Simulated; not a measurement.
# Rh4Fe2InGe4, r2SCAN: a self-consistent calculation at fixed positions

Program: an electronic-structure code (development build), plane waves with its own PAW datasets. The cell is a known structure type with other elements put in, at an estimated volume. It was generated, and needn't be a real material.

## Input

Lengths are in Å, energies in eV and positions fractional. Keys for the starting density, mixing and convergence are left out.

```yaml
crystal:
  lattice:
    - [0.0, 3.904868, 0.0]
    - [7.218416, -1.952434, 0.0]
    - [1.914293, 0.0, -6.236066]
  atoms:
    - { symbol: Rh, position: [0.34754, 0.69508, 0.93785] }
    - { symbol: Rh, position: [0.65246, 0.30492, 0.06215] }
    - { symbol: Rh, position: [0.58823, 0.17646, 0.62154] }
    - { symbol: Rh, position: [0.41177, 0.82354, 0.37846] }
    - { symbol: Fe, position: [0.21763, 0.43526, 0.37238] }
    - { symbol: Fe, position: [0.78237, 0.56474, 0.62762] }
    - { symbol: In, position: [0.0, 0.0, 0.0] }
    - { symbol: Ge, position: [0.0659, 0.1318, 0.34579] }
    - { symbol: Ge, position: [0.9341, 0.8682, 0.65421] }
    - { symbol: Ge, position: [0.20913, 0.41826, 0.72435] }
    - { symbol: Ge, position: [0.79087, 0.58174, 0.27565] }
kpoints:
  mp_grid: { grid: [5, 3, 3], shift: [0.0, 0.5, 0.5] }
magnetization:
  spin_polarized: false
scf:
  occupations: { method: fermi_dirac, width: 0.1106 }
  lower_state_search: "off"
hamiltonian:
  pseudopotentials: { kind: paw }
  xc: r2scan
basis:
  ecutwfc: 500
```

## Result

- Free energy: -57453.9810 eV per cell, -5223.0892 eV per atom (its zero depends on the PAW datasets)
- Energy extrapolated to zero smearing: -57453.7506 eV per cell
- Valence electrons: 169
- k-points at the start of the run: 23
- Spin: not polarised

Electrons near each atom are the smooth valence density's integral over a sphere (radii in Å: Rh 1.40, Fe 1.40, In 1.40, Ge 1.40). The spheres may overlap, only waves up to 11 Å⁻¹ are summed, and the values aren't ionic charges.

| Atom | Electrons |
|---|---|
| Rh 1 | 16.01 |
| Rh 2 | 16.01 |
| Rh 3 | 16.06 |
| Rh 4 | 16.06 |
| Fe 5 | 16.24 |
| Fe 6 | 16.24 |
| In 7 | 11.45 |
| Ge 8 | 13.25 |
| Ge 9 | 13.25 |
| Ge 10 | 13.40 |
| Ge 11 | 13.40 |

Long-wave Fourier components of the smooth valence density, as its integral over the cell times exp(-iG·r), in electrons:

| h k l | d, Å | Re | Im |
|---|---|---|---|
| 0 1 0 | 6.901 | -17.7 | 0.00 |
| 0 0 1 | 6.236 | -21.5 | 0.00 |
| 0 1 1 | 5.498 | 0.97 | 0.00 |
| 0 1 -1 | 4.071 | 7.70 | 0.00 |
| 1 0 0 | 3.757 | 3.52 | 0.00 |
| 1 -1 0 | 3.757 | 3.52 | 0.00 |
| 0 2 1 | 3.483 | -13.5 | 0.00 |
| 0 2 0 | 3.450 | 1.65 | 0.00 |
| 1 0 1 | 3.338 | -10.4 | 0.00 |
| 1 -1 -1 | 3.338 | -10.4 | 0.00 |
| 0 1 2 | 3.218 | 0.12 | 0.00 |
| 0 0 2 | 3.118 | -2.02 | 0.00 |
| 1 0 -1 | 3.110 | 0.65 | 0.00 |
| 1 -1 1 | 3.110 | 0.65 | 0.00 |

This state isn't known to be the ground state.
